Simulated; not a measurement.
# ZrSi12, a composed functional: a self-consistent calculation at fixed positions

Program: an electronic-structure code (development build), plane waves with its own PAW datasets. The cell is a known structure type with other elements put in, then strained and with its atoms displaced. It was generated, and needn't be a real material.

## Input

Lengths are in Å, energies in eV and positions fractional. Keys for the starting density, mixing and convergence are left out.

```yaml
crystal:
  lattice:
    - [-0.147713, 4.883644, 5.07985]
    - [4.697625, -0.053806, 4.985942]
    - [4.539523, 4.631635, 0.104296]
  atoms:
    - { symbol: Zr, position: [0.989935, 0.988255, 0.004477] }
    - { symbol: Si, position: [0.835041, 0.497653, 0.49355] }
    - { symbol: Si, position: [0.829003, 0.501924, 0.1721] }
    - { symbol: Si, position: [0.499423, 0.824163, 0.156908] }
    - { symbol: Si, position: [0.48724, 0.85688, 0.503152] }
    - { symbol: Si, position: [0.164128, 0.510665, 0.490794] }
    - { symbol: Si, position: [0.496788, 0.17703, 0.494145] }
    - { symbol: Si, position: [0.495116, 0.169129, 0.843403] }
    - { symbol: Si, position: [0.184204, 0.479287, 0.824318] }
    - { symbol: Si, position: [0.147546, 0.853865, 0.508089] }
    - { symbol: Si, position: [0.478846, 0.488056, 0.855678] }
    - { symbol: Si, position: [0.480913, 0.534124, 0.163585] }
    - { symbol: Si, position: [0.850446, 0.159734, 0.495756] }
kpoints:
  mp_grid: { grid: [3, 3, 4], shift: [0.5, 0.5, 0.0] }
magnetization:
  spin_polarized: false
scf:
  occupations: { method: fermi_dirac, width: 0.0119 }
  lower_state_search: "off"
hamiltonian:
  pseudopotentials: { kind: paw }
  xc:
    exchange: { pbe: { weight: 1.0, kappa: 0.911, mu: 0.1043 } }
    correlation: lda
basis:
  ecutwfc: 420
```

## Result

- Free energy: -11700.5112 eV per cell, -900.0393 eV per atom (its zero depends on the PAW datasets)
- Energy extrapolated to zero smearing: -11700.5096 eV per cell
- Valence electrons: 60
- k-points at the start of the run: 19
- Spin: not polarised

Electrons near each atom are the smooth valence density's integral over a sphere (radii in Å: Zr 1.40, Si 1.40). The spheres may overlap, only waves up to 11 Å⁻¹ are summed, and the values aren't ionic charges.

| Atom | Electrons |
|---|---|
| Zr 1 | 9.67 |
| Si 2 | 3.93 |
| Si 3 | 4.04 |
| Si 4 | 4.15 |
| Si 5 | 3.76 |
| Si 6 | 4.05 |
| Si 7 | 3.94 |
| Si 8 | 4.16 |
| Si 9 | 4.12 |
| Si 10 | 3.93 |
| Si 11 | 4.00 |
| Si 12 | 4.26 |
| Si 13 | 4.02 |

Long-wave Fourier components of the smooth valence density, as its integral over the cell times exp(-iG·r), in electrons:

| h k l | d, Å | Re | Im |
|---|---|---|---|
| 1 0 0 | 5.751 | 1.25 | -0.60 |
| 0 1 0 | 5.610 | 1.44 | 0.49 |
| 1 1 1 | 5.509 | 0.67 | 0.84 |
| 0 0 1 | 5.358 | 1.50 | -0.69 |
| 1 1 0 | 4.978 | 8.82 | 1.39 |
| 1 0 1 | 4.774 | 7.66 | 0.09 |
| 0 1 1 | 4.685 | 8.54 | 1.22 |
| 2 1 1 | 3.518 | 1.80 | 1.28 |
| 1 -1 0 | 3.457 | 2.82 | 0.29 |
| 1 2 1 | 3.419 | 3.09 | 1.89 |
| 1 0 -1 | 3.405 | 0.81 | 0.48 |
| 0 1 -1 | 3.377 | 1.29 | 0.59 |
| 1 1 2 | 3.241 | 1.94 | 0.30 |
| 2 1 0 | 3.023 | 9.61 | 0.67 |

This state isn't known to be the ground state.
